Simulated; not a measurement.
# NdHg, r2SCAN: a self-consistent calculation at fixed positions

Program: an electronic-structure code (development build), plane waves with its own PAW datasets. The cell is a known structure type with other elements put in, at an estimated volume. It was generated, and needn't be a real material.

## Input

Lengths are in Å, energies in eV and positions fractional. Keys for the starting density, mixing and convergence are left out.

```yaml
crystal:
  lattice:
    - [3.802958, 0.0, 0.0]
    - [0.0, 3.802958, 0.0]
    - [0.0, 0.0, 3.802958]
  atoms:
    - { symbol: Nd, position: [0.0, 0.0, 0.0] }
    - { symbol: Hg, position: [0.5, 0.5, 0.5] }
kpoints:
  mp_grid: { grid: [5, 5, 5], shift: [0.0, 0.0, 0.0] }
magnetization:
  spin_polarized: false
scf:
  occupations: { method: gaussian, width: 0.0423 }
  lower_state_search: standard
hamiltonian:
  pseudopotentials: { kind: paw }
  xc: r2scan
basis:
  ecutwfc: 500
```

## Result

- Free energy: -21171.0353 eV per cell, -10585.5177 eV per atom (its zero depends on the PAW datasets)
- Energy extrapolated to zero smearing: -21171.0236 eV per cell
- Valence electrons: 34
- k-points at the start of the run: 63 (the crystal's symmetry wasn't imposed)
- Spin: not polarised

Electrons near each atom are the smooth valence density's integral over a sphere (radii in Å: Nd 1.40, Hg 1.40). The spheres may overlap, only waves up to 11 Å⁻¹ are summed, and the values aren't ionic charges.

| Atom | Electrons |
|---|---|
| Nd 1 | 11.50 |
| Hg 2 | 18.70 |

Long-wave Fourier components of the smooth valence density, as its integral over the cell times exp(-iG·r), in electrons:

| h k l | d, Å | Re | Im |
|---|---|---|---|
| 0 0 1 | 3.803 | -6.44 | 0.00 |
| 0 1 0 | 3.803 | -6.44 | 0.00 |
| 1 0 0 | 3.803 | -6.44 | 0.00 |
| 0 1 1 | 2.689 | 16.9 | 0.00 |
| 0 1 -1 | 2.689 | 16.9 | 0.00 |
| 1 0 1 | 2.689 | 16.9 | 0.00 |
| 1 0 -1 | 2.689 | 16.9 | 0.00 |
| 1 1 0 | 2.689 | 16.9 | 0.00 |
| 1 -1 0 | 2.689 | 16.9 | 0.00 |
| 1 1 1 | 2.196 | -4.69 | 0.00 |
| 1 1 -1 | 2.196 | -4.71 | 0.00 |
| 1 -1 1 | 2.196 | -4.71 | 0.00 |
| 1 -1 -1 | 2.196 | -4.72 | 0.00 |
| 0 0 2 | 1.901 | 9.87 | 0.00 |

This state isn't known to be the ground state.
